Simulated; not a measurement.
# K2Cl2O4, a composed functional: a self-consistent calculation at fixed positions

Program: an electronic-structure code (development build), plane waves with its own PAW datasets. The cell is strained, with displaced atoms. It was generated, and needn't be a real material.

## Input

Lengths are in Å, energies in eV and positions fractional. Keys for the starting density, mixing and convergence are left out.

```yaml
crystal:
  lattice:
    - [2.999877, 3.140847, -0.053342]
    - [3.004949, -3.145732, -0.082256]
    - [0.162762, -0.033427, -7.106707]
  atoms:
    - { symbol: K, position: [0.986848, 0.981314, 0.008874] }
    - { symbol: K, position: [0.017121, 0.0016, 0.498574] }
    - { symbol: Cl, position: [0.469739, 0.524008, 0.757609] }
    - { symbol: Cl, position: [0.509203, 0.460808, 0.258376] }
    - { symbol: O, position: [0.09909, 0.443408, 0.770906] }
    - { symbol: O, position: [0.860746, 0.522836, 0.242454] }
    - { symbol: O, position: [0.449216, 0.126472, 0.249176] }
    - { symbol: O, position: [0.533557, 0.865705, 0.743022] }
kpoints:
  mp_grid: { grid: [4, 4, 3], shift: [0.5, 0.5, 0.5] }
magnetization:
  spin_polarized: false
scf:
  occupations: { method: fermi_dirac }
  lower_state_search: "off"
hamiltonian:
  pseudopotentials: { kind: paw }
  xc: { exchange: rpbe, correlation: pbe }
basis:
  ecutwfc: 420
```

## Result

- Free energy: -7522.0126 eV per cell, -940.2516 eV per atom (its zero depends on the PAW datasets)
- Energy extrapolated to zero smearing: -7522.0126 eV per cell
- Valence electrons: 56
- k-points at the start of the run: 24
- Spin: not polarised

Electrons near each atom are the smooth valence density's integral over a sphere (radii in Å: K 1.40, Cl 1.28, O 0.95). The spheres may overlap, only waves up to 11 Å⁻¹ are summed, and the values aren't ionic charges.

| Atom | Electrons |
|---|---|
| K 1 | 7.88 |
| K 2 | 7.87 |
| Cl 3 | 7.51 |
| Cl 4 | 7.95 |
| O 5 | 5.71 |
| O 6 | 5.85 |
| O 7 | 5.96 |
| O 8 | 5.89 |

Long-wave Fourier components of the smooth valence density, as its integral over the cell times exp(-iG·r), in electrons:

| h k l | d, Å | Re | Im |
|---|---|---|---|
| 0 0 1 | 7.101 | 0.79 | -0.55 |
| 0 1 0 | 4.343 | 0.64 | -0.66 |
| 1 0 0 | 4.338 | 1.10 | -0.39 |
| 0 1 1 | 3.772 | -7.37 | 0.12 |
| 1 0 1 | 3.746 | 6.03 | 1.22 |
| 1 0 -1 | 3.659 | -4.08 | 0.45 |
| 0 1 -1 | 3.642 | 5.24 | 0.80 |
| 0 0 2 | 3.550 | -15.6 | 0.57 |
| 1 -1 0 | 3.143 | 7.98 | -0.80 |
| 1 1 0 | 3.000 | 1.24 | -1.25 |
| 1 -1 -1 | 2.884 | 16.4 | 1.20 |
| 1 -1 1 | 2.864 | -17.0 | -0.17 |
| 1 1 1 | 2.810 | 0.33 | 0.81 |
| 0 1 2 | 2.803 | 18.1 | -0.47 |

This state isn't known to be the ground state.
